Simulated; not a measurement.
# BaH5SiGaSn2Ca6, a composed functional: a self-consistent calculation at fixed positions

Program: an electronic-structure code (development build), plane waves with its own PAW datasets. The cell is a stack of two films. It was generated, and needn't be a real material.

## Input

Lengths are in Å, energies in eV and positions fractional. Keys for the starting density, mixing and convergence are left out.

```yaml
crystal:
  lattice:
    - [5.285455, 0.007214, -0.007255]
    - [0.010081, 7.391972, -0.019947]
    - [-0.013408, -0.026379, 9.737604]
  atoms:
    - { symbol: Ba, position: [0.203615, 0.986898, 0.109616] }
    - { symbol: H, position: [0.103147, 0.648206, 0.104926] }
    - { symbol: Si, position: [0.670886, 0.333755, 0.12824] }
    - { symbol: Ga, position: [0.771347, 0.659333, 0.108617] }
    - { symbol: Sn, position: [0.018933, 0.590556, 0.647012] }
    - { symbol: Sn, position: [0.543252, 0.118247, 0.922903] }
    - { symbol: Ca, position: [0.04054, 0.119245, 0.343525] }
    - { symbol: Ca, position: [0.507682, 0.816772, 0.521185] }
    - { symbol: Ca, position: [0.025302, 0.601479, 0.304307] }
    - { symbol: Ca, position: [0.520227, 0.33729, 0.562591] }
    - { symbol: Ca, position: [0.534596, 0.650614, 0.850273] }
    - { symbol: Ca, position: [0.014202, 0.054883, 0.724098] }
    - { symbol: H, position: [0.293126, 0.098551, 0.529695] }
    - { symbol: H, position: [0.800483, 0.862343, 0.336353] }
    - { symbol: H, position: [0.276619, 0.864858, 0.328701] }
    - { symbol: H, position: [0.760804, 0.085819, 0.531324] }
kpoints:
  mp_grid: { grid: [4, 3, 2], shift: [0.0, 0.5, 0.5] }
magnetization:
  spin_polarized: false
scf:
  occupations: { method: cold, width: 0.163 }
  lower_state_search: "off"
hamiltonian:
  pseudopotentials: { kind: paw }
  xc: { exchange: slater, correlation: lda }
basis:
  ecutwfc: 420
```

## Result

- Free energy: -32570.1608 eV per cell, -2035.6350 eV per atom (its zero depends on the PAW datasets)
- Energy extrapolated to zero smearing: -32570.1606 eV per cell
- Valence electrons: 120
- k-points at the start of the run: 12
- Spin: not polarised

Electrons near each atom are the smooth valence density's integral over a sphere (radii in Å: Ba 1.40, H 0.66, Si 1.40, Ga 1.40, Sn 1.40, Ca 1.40). The spheres may overlap, only waves up to 11 Å⁻¹ are summed, and the values aren't ionic charges.

| Atom | Electrons |
|---|---|
| Ba 1 | 7.57 |
| H 2 | 0.66 |
| Si 3 | 3.04 |
| Ga 4 | 12.20 |
| Sn 5 | 12.30 |
| Sn 6 | 12.42 |
| Ca 7 | 8.62 |
| Ca 8 | 8.45 |
| Ca 9 | 8.66 |
| Ca 10 | 8.43 |
| Ca 11 | 8.40 |
| Ca 12 | 8.39 |
| H 13 | 0.65 |
| H 14 | 0.60 |
| H 15 | 0.65 |
| H 16 | 0.63 |

Long-wave Fourier components of the smooth valence density, as its integral over the cell times exp(-iG·r), in electrons:

| h k l | d, Å | Re | Im |
|---|---|---|---|
| 0 0 1 | 9.738 | -1.43 | 3.61 |
| 0 1 0 | 7.392 | 2.41 | 11.4 |
| 0 1 -1 | 5.903 | 2.03 | 1.19 |
| 0 1 1 | 5.872 | 10.7 | 0.63 |
| 1 0 0 | 5.285 | 3.29 | 7.55 |
| 0 0 2 | 4.869 | 1.95 | -12.0 |
| 1 0 -1 | 4.651 | -11.6 | 22.9 |
| 1 0 1 | 4.640 | -11.1 | -3.67 |
| 1 1 0 | 4.305 | -10.0 | -4.24 |
| 1 -1 0 | 4.294 | 0.85 | -17.3 |
| 0 1 -2 | 4.076 | -5.75 | -17.8 |
| 0 1 2 | 4.056 | 15.4 | 10.2 |
| 1 1 -1 | 3.945 | 2.68 | -9.04 |
| 1 -1 1 | 3.930 | -3.64 | -14.4 |

This state isn't known to be the ground state.
